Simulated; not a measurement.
# SeC2N2Cl4, a composed functional: a self-consistent calculation at fixed positions

Program: an electronic-structure code (development build), plane waves with its own PAW datasets. The system is an isolated atom, molecule or cluster in a periodic box.

## Input

Lengths are in Å, energies in eV and positions fractional. Keys for the starting density, mixing and convergence are left out.

```yaml
crystal:
  lattice:
    - [15.655197, 0.0, 0.0]
    - [0.0, 15.655197, 0.0]
    - [0.0, 0.0, 15.655197]
  atoms:
    - { symbol: Se, position: [0.5, 0.5, 0.5] }
    - { symbol: C, position: [0.619097135, 0.5, 0.5] }
    - { symbol: "N", position: [0.693193935, 0.5, 0.5] }
    - { symbol: C, position: [0.5, 0.619097135, 0.5] }
    - { symbol: "N", position: [0.5, 0.693193935, 0.5] }
    - { symbol: Cl, position: [0.356902196, 0.5, 0.5] }
    - { symbol: Cl, position: [0.5, 0.356902196, 0.5] }
    - { symbol: Cl, position: [0.5, 0.5, 0.643097804] }
    - { symbol: Cl, position: [0.5, 0.5, 0.356902196] }
kpoints:
  mp_grid: { grid: [1, 1, 1], shift: [0.0, 0.0, 0.0] }
magnetization:
  spin_polarized: false
scf:
  occupations: { method: fermi_dirac }
  lower_state_search: "off"
hamiltonian:
  pseudopotentials: { kind: paw }
  xc: { exchange: rpbe, correlation: lda }
basis:
  ecutwfc: 420
```

## Result

- Free energy: -11213.6986 eV per cell, -1245.9665 eV per atom (its zero depends on the PAW datasets)
- Energy extrapolated to zero smearing: -11213.6949 eV per cell
- Valence electrons: 62
- k-points at the start of the run: 1
- Spin: not polarised

Electrons near each atom are the smooth valence density's integral over a sphere (radii in Å: Se 1.40, C 1.06, N 1.02, Cl 1.28). The spheres may overlap, only waves up to 11 Å⁻¹ are summed, and the values aren't ionic charges.

| Atom | Electrons |
|---|---|
| Se 1 | 15.93 |
| C 2 | 4.77 |
| N 3 | 5.19 |
| C 4 | 4.77 |
| N 5 | 5.19 |
| Cl 6 | 6.18 |
| Cl 7 | 6.18 |
| Cl 8 | 6.19 |
| Cl 9 | 6.19 |

Long-wave Fourier components of the smooth valence density, as its integral over the cell times exp(-iG·r), in electrons:

| h k l | d, Å | Re | Im |
|---|---|---|---|
| 0 0 1 | 15.655 | -55.5 | 0.00 |
| 0 1 0 | 15.655 | -53.7 | 1.99 |
| 1 0 0 | 15.655 | -53.7 | 1.99 |
| 0 1 1 | 11.070 | 47.4 | -2.00 |
| 0 1 -1 | 11.070 | 47.4 | -2.00 |
| 1 0 1 | 11.070 | 47.4 | -2.00 |
| 1 0 -1 | 11.070 | 47.4 | -2.00 |
| 1 1 0 | 11.070 | 45.7 | -4.00 |
| 1 -1 0 | 11.070 | 45.7 | 0.00 |
| 1 1 1 | 9.039 | -39.8 | 4.01 |
| 1 1 -1 | 9.039 | -39.8 | 4.01 |
| 1 -1 1 | 9.039 | -39.8 | 0.00 |
| 1 -1 -1 | 9.039 | -39.8 | 0.00 |
| 0 0 2 | 7.828 | 41.2 | 0.00 |

This state isn't known to be the ground state.
